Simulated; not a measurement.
# Ge2Lu2Pt2, HSE06: a self-consistent calculation at fixed positions

Program: an electronic-structure code (development build), plane waves with its own PAW datasets. The cell is a known structure type with other elements put in, at an estimated volume. It was generated, and needn't be a real material.

## Input

Lengths are in Å, energies in eV and positions fractional. Keys for the starting density, mixing and convergence are left out.

```yaml
crystal:
  lattice:
    - [4.326041, 0.0, 0.0]
    - [-2.16302, 3.746465, 0.0]
    - [0.0, 0.0, 7.030175]
  atoms:
    - { symbol: Ge, position: [0.3333, 0.6667, 0.2886] }
    - { symbol: Ge, position: [0.6666, 0.3333, 0.7886] }
    - { symbol: Lu, position: [0.0, 0.0, 0.9941] }
    - { symbol: Lu, position: [0.0, 0.0, 0.4941] }
    - { symbol: Pt, position: [0.3333, 0.6667, 0.7] }
    - { symbol: Pt, position: [0.6666, 0.3333, 0.2] }
kpoints:
  mp_grid: { grid: [3, 3, 2], shift: [0, 0, 0] }
magnetization:
  spin_polarized: false
scf:
  occupations: { method: fermi_dirac, width: 0.0168 }
hamiltonian:
  pseudopotentials: { kind: paw }
  xc: hse06
basis:
  ecutwfc: 420
```

## Result

The hybrid ran on the mesh above. Its free energy and density were then corrected to a 5×5×3 mesh, by adding the change that a PBE run showed between the two meshes.

- Free energy: -63113.2687 eV per cell, -10518.8781 eV per atom (its zero depends on the PAW datasets)
- Valence electrons: 114
- k-points at the start of the run: 8
- Spin: not polarised

Electrons near each atom are the smooth valence density's integral over a sphere (radii in Å: Ge 1.40, Lu 1.40, Pt 1.40). The spheres may overlap, only waves up to 11 Å⁻¹ are summed, and the values aren't ionic charges.

| Atom | Electrons |
|---|---|
| Ge 1 | 13.16 |
| Ge 2 | 13.16 |
| Lu 3 | 22.87 |
| Lu 4 | 22.87 |
| Pt 5 | 17.20 |
| Pt 6 | 17.20 |

Long-wave Fourier components of the smooth valence density, as the integral over the cell of the density times exp(-iG·r), in electrons:

| h k l | d, Å | Re | Im |
|---|---|---|---|
| 0 1 0 | 3.747 | 14.6 | 0.00 |
| 1 0 0 | 3.747 | 14.6 | -0.02 |
| 1 -1 0 | 3.747 | 14.6 | -0.02 |
| 0 0 2 | 3.515 | -1.42 | -2.04 |
| 0 1 1 | 3.306 | -2.40 | -10.6 |
| 0 1 -1 | 3.306 | 2.40 | -10.6 |
| 1 0 1 | 3.306 | 2.38 | 10.6 |
| 1 0 -1 | 3.306 | -2.42 | 10.6 |
| 1 -1 1 | 3.306 | -2.38 | -10.6 |
| 1 -1 -1 | 3.306 | 2.42 | -10.6 |
| 0 1 2 | 2.563 | 46.0 | 3.57 |
| 0 1 -2 | 2.563 | 46.0 | -3.57 |
| 1 0 2 | 2.563 | 46.1 | 3.58 |
| 1 0 -2 | 2.563 | 46.1 | -3.58 |

This state isn't known to be the ground state.
